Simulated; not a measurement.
# Br2O4Sr2Bi2, a composed functional: a self-consistent calculation at fixed positions

Program: an electronic-structure code (development build), plane waves with its own PAW datasets. The cell is a known structure type with other elements put in, then strained and with its atoms displaced. It was generated, and needn't be a real material.

## Input

Lengths are in Å, energies in eV and positions fractional. Keys for the starting density, mixing and convergence are left out.

```yaml
crystal:
  lattice:
    - [5.535325, 0.022662, -0.061915]
    - [2.741547, -6.380263, -0.123212]
    - [0.060481, -0.0782, -5.615101]
  atoms:
    - { symbol: Br, position: [0.742924, 0.545897, 0.724156] }
    - { symbol: Br, position: [0.227041, 0.471227, 0.231528] }
    - { symbol: O, position: [0.20847, 0.001411, 0.022962] }
    - { symbol: O, position: [0.745192, 0.97041, 0.492366] }
    - { symbol: O, position: [0.793332, 0.993974, 0.041426] }
    - { symbol: O, position: [0.275763, 0.006894, 0.475617] }
    - { symbol: Sr, position: [0.422934, 0.188836, 0.737849] }
    - { symbol: Sr, position: [0.600195, 0.833609, 0.247823] }
    - { symbol: Bi, position: [0.090985, 0.860283, 0.737749] }
    - { symbol: Bi, position: [0.915832, 0.129917, 0.237053] }
kpoints:
  mp_grid: { grid: [4, 3, 3], shift: [0.0, 0.0, 0.5] }
magnetization:
  spin_polarized: false
scf:
  occupations: { method: fermi_dirac, width: 0.0161 }
  lower_state_search: "off"
hamiltonian:
  pseudopotentials: { kind: paw }
  xc: { exchange: r2scan, correlation: pbesol }
basis:
  ecutwfc: 500
```

## Result

- Free energy: -39859.7199 eV per cell, -3985.9720 eV per atom (its zero depends on the PAW datasets)
- Energy extrapolated to zero smearing: -39859.7199 eV per cell
- Valence electrons: 88
- k-points at the start of the run: 19
- Spin: not polarised

Electrons near each atom are the smooth valence density's integral over a sphere (radii in Å: Br 1.40, O 0.95, Sr 1.40, Bi 1.40). The spheres may overlap, only waves up to 11 Å⁻¹ are summed, and the values aren't ionic charges.

| Atom | Electrons |
|---|---|
| Br 1 | 6.14 |
| Br 2 | 6.14 |
| O 3 | 5.90 |
| O 4 | 5.85 |
| O 5 | 6.05 |
| O 6 | 5.79 |
| Sr 7 | 8.12 |
| Sr 8 | 8.59 |
| Bi 9 | 12.76 |
| Bi 10 | 13.65 |

Long-wave Fourier components of the smooth valence density, as the integral over the cell of the density times exp(-iG·r), in electrons:

| h k l | d, Å | Re | Im |
|---|---|---|---|
| 0 1 0 | 6.389 | 35.1 | 1.64 |
| 0 0 1 | 5.612 | -0.92 | -3.69 |
| 1 0 0 | 5.095 | 9.60 | 0.67 |
| 1 1 0 | 5.062 | 7.05 | 1.71 |
| 0 1 1 | 4.277 | -6.18 | -5.94 |
| 0 1 -1 | 4.158 | 6.09 | 2.78 |
| 1 1 1 | 3.820 | 0.83 | 1.17 |
| 1 0 1 | 3.789 | 12.3 | -2.18 |
| 1 0 -1 | 3.755 | -4.20 | 1.41 |
| 1 1 -1 | 3.701 | 8.83 | -0.66 |
| 1 -1 0 | 3.390 | 8.15 | 0.07 |
| 1 2 0 | 3.361 | 10.5 | -0.28 |
| 0 2 0 | 3.195 | 16.0 | 1.76 |
| 1 2 1 | 2.931 | -23.0 | -0.68 |

This state isn't known to be the ground state.
